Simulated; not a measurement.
# Au2Rb2I6, PBE: a self-consistent calculation at fixed positions

Program: an electronic-structure code (development build), plane waves with its own PAW datasets. The cell is a slab in vacuum. It was generated, and needn't be a real material.

## Input

Lengths are in Å, energies in eV and positions fractional. Keys for the starting density, mixing and convergence are left out.

```yaml
crystal:
  lattice:
    - [7.815117, 0.0, 0.0]
    - [3.947514, -6.928243, 0.0]
    - [0.0, 0.0, 17.320517]
  atoms:
    - { symbol: Au, position: [0.229083, 0.227974, 0.30744] }
    - { symbol: Au, position: [0.569352, 0.566365, 0.086941] }
    - { symbol: Rb, position: [0.876733, 0.887572, 0.200266] }
    - { symbol: Rb, position: [0.568602, 0.576882, 0.406151] }
    - { symbol: I, position: [0.088513, 0.562256, 0.382822] }
    - { symbol: I, position: [0.887446, 0.372646, 0.2254] }
    - { symbol: I, position: [0.367576, 0.902107, 0.225214] }
    - { symbol: I, position: [0.559497, 0.087865, 0.382541] }
    - { symbol: I, position: [0.737146, 0.738413, 0.023081] }
    - { symbol: I, position: [0.397054, 0.394363, 0.153038] }
kpoints:
  mp_grid: { grid: [3, 3, 1], shift: [0.0, 0.5, 0.0] }
magnetization:
  spin_polarized: false
scf:
  occupations: { method: fermi_dirac }
  lower_state_search: "off"
hamiltonian:
  pseudopotentials: { kind: paw }
  xc: pbe
basis:
  ecutwfc: 420
```

## Result

- Free energy: -77916.9779 eV per cell, -7791.6978 eV per atom (its zero depends on the PAW datasets)
- Energy extrapolated to zero smearing: -77916.9582 eV per cell
- Valence electrons: 158
- k-points at the start of the run: 5
- Spin: not polarised

Electrons near each atom are the smooth valence density's integral over a sphere (radii in Å: Au 1.40, Rb 1.40, I 1.40). The spheres may overlap, only waves up to 11 Å⁻¹ are summed, and the values aren't ionic charges.

| Atom | Electrons |
|---|---|
| Au 1 | 17.86 |
| Au 2 | 17.79 |
| Rb 3 | 7.44 |
| Rb 4 | 7.43 |
| I 5 | 15.10 |
| I 6 | 15.05 |
| I 7 | 15.06 |
| I 8 | 15.12 |
| I 9 | 15.11 |
| I 10 | 15.09 |

Long-wave Fourier components of the smooth valence density, as the integral over the cell of the density times exp(-iG·r), in electrons:

| h k l | d, Å | Re | Im |
|---|---|---|---|
| 0 0 1 | 17.320 | 11.6 | -112 |
| 0 0 2 | 8.660 | -25.9 | 1.17 |
| 0 1 0 | 6.928 | -26.7 | -0.32 |
| 1 1 0 | 6.824 | -32.2 | -9.19 |
| 1 0 0 | 6.790 | -28.0 | 0.64 |
| 0 1 1 | 6.433 | -28.5 | 34.2 |
| 0 1 -1 | 6.433 | 0.84 | 8.22 |
| 1 1 1 | 6.349 | 3.30 | 1.08 |
| 1 1 -1 | 6.349 | 20.8 | -38.8 |
| 1 0 1 | 6.322 | -27.4 | 36.3 |
| 1 0 -1 | 6.322 | -0.26 | 8.06 |
| 0 0 3 | 5.774 | 12.8 | -18.6 |
| 0 1 2 | 5.410 | -0.49 | 46.2 |
| 0 1 -2 | 5.410 | -27.0 | 15.6 |

This state isn't known to be the ground state.
